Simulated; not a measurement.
# S2CuCr, a composed functional: a self-consistent calculation at fixed positions

Program: an electronic-structure code (development build), plane waves with its own PAW datasets. The cell is strained, with displaced atoms. It was generated, and needn't be a real material.

## Input

Lengths are in Å, energies in eV and positions fractional. Keys for the starting density, mixing and convergence are left out.

```yaml
crystal:
  lattice:
    - [1.81297, 3.144083, 0.0113]
    - [-1.775022, 3.122174, 0.007753]
    - [-0.006303, -2.069072, 6.407868]
  atoms:
    - { symbol: S, position: [0.666007, 0.772034, 0.245381], spin: 0.0 }
    - { symbol: S, position: [0.339025, 0.187823, 0.765922], spin: 0.0 }
    - { symbol: Cu, position: [0.934758, 0.791297, 0.590049], spin: 1.0 }
    - { symbol: Cr, position: [0.927393, 0.035325, 0.999233], spin: 3.0 }
kpoints:
  mp_grid: { grid: [4, 4, 2], shift: [0, 0, 0] }
magnetization:
  spin_polarized: true
scf:
  occupations: { method: methfessel_paxton, width: 0.053 }
hamiltonian:
  pseudopotentials: { kind: paw }
  xc:
    exchange: hjs_pbesol
    correlation: pbesol
    exx: { coeff: 0.333, omega: 0.25 }
basis:
  ecutwfc: 420
```

## Result

The hybrid ran on the mesh above. Its free energy and density were then corrected to a 6×6×3 mesh, by adding the change that a PBEsol run showed between the two meshes.

- Free energy: -11747.0884 eV per cell, -2936.7721 eV per atom (its zero depends on the PAW datasets)
- Valence electrons: 45
- k-points at the start of the run: 20
- Spin: collinear
- Total spin moment of the cell: about 3.0 μB

Electrons near each atom are the smooth valence density's integral over a sphere (radii in Å: S 1.32, Cu 1.40, Cr 1.40). The spheres may overlap, only waves up to 11 Å⁻¹ are summed, and the values aren't ionic charges. The spin moments are the program's own, from other spheres that don't overlap.

| Atom | Electrons | Spin moment, μB |
|---|---|---|
| S 1 | 5.28 | -0.23 |
| S 2 | 5.56 | -0.07 |
| Cu 3 | 18.74 | -0.03 |
| Cr 4 | 13.07 | 2.91 |

Long-wave Fourier components of the smooth valence density, as the integral over the cell of the density times exp(-iG·r), in electrons:

| h k l | d, Å | Re | Im |
|---|---|---|---|
| 0 0 1 | 6.414 | -1.84 | 9.51 |
| 0 0 2 | 3.207 | 10.2 | -13.1 |
| 1 0 0 | 3.092 | 19.2 | 10.1 |
| 1 1 -1 | 3.089 | 20.1 | -8.80 |
| 0 1 0 | 3.059 | 14.4 | 12.3 |
| 1 1 0 | 2.984 | 1.87 | 16.1 |
| 1 0 -1 | 2.972 | -4.45 | -8.05 |
| 0 1 -1 | 2.947 | 8.61 | -16.7 |
| 1 0 1 | 2.629 | -2.81 | 5.70 |
| 1 1 -2 | 2.618 | -1.05 | 6.45 |
| 0 1 1 | 2.606 | 1.99 | -10.7 |
| 1 1 1 | 2.437 | 1.26 | -10.2 |
| 1 0 -2 | 2.423 | 8.76 | 16.7 |
| 0 1 -2 | 2.411 | -3.59 | 6.29 |

This state isn't known to be the ground state. The atoms' spin moments are those before the correction to the finer mesh. A hybrid can settle in a wrong state on a partly filled d or f shell, so these values are doubtful.
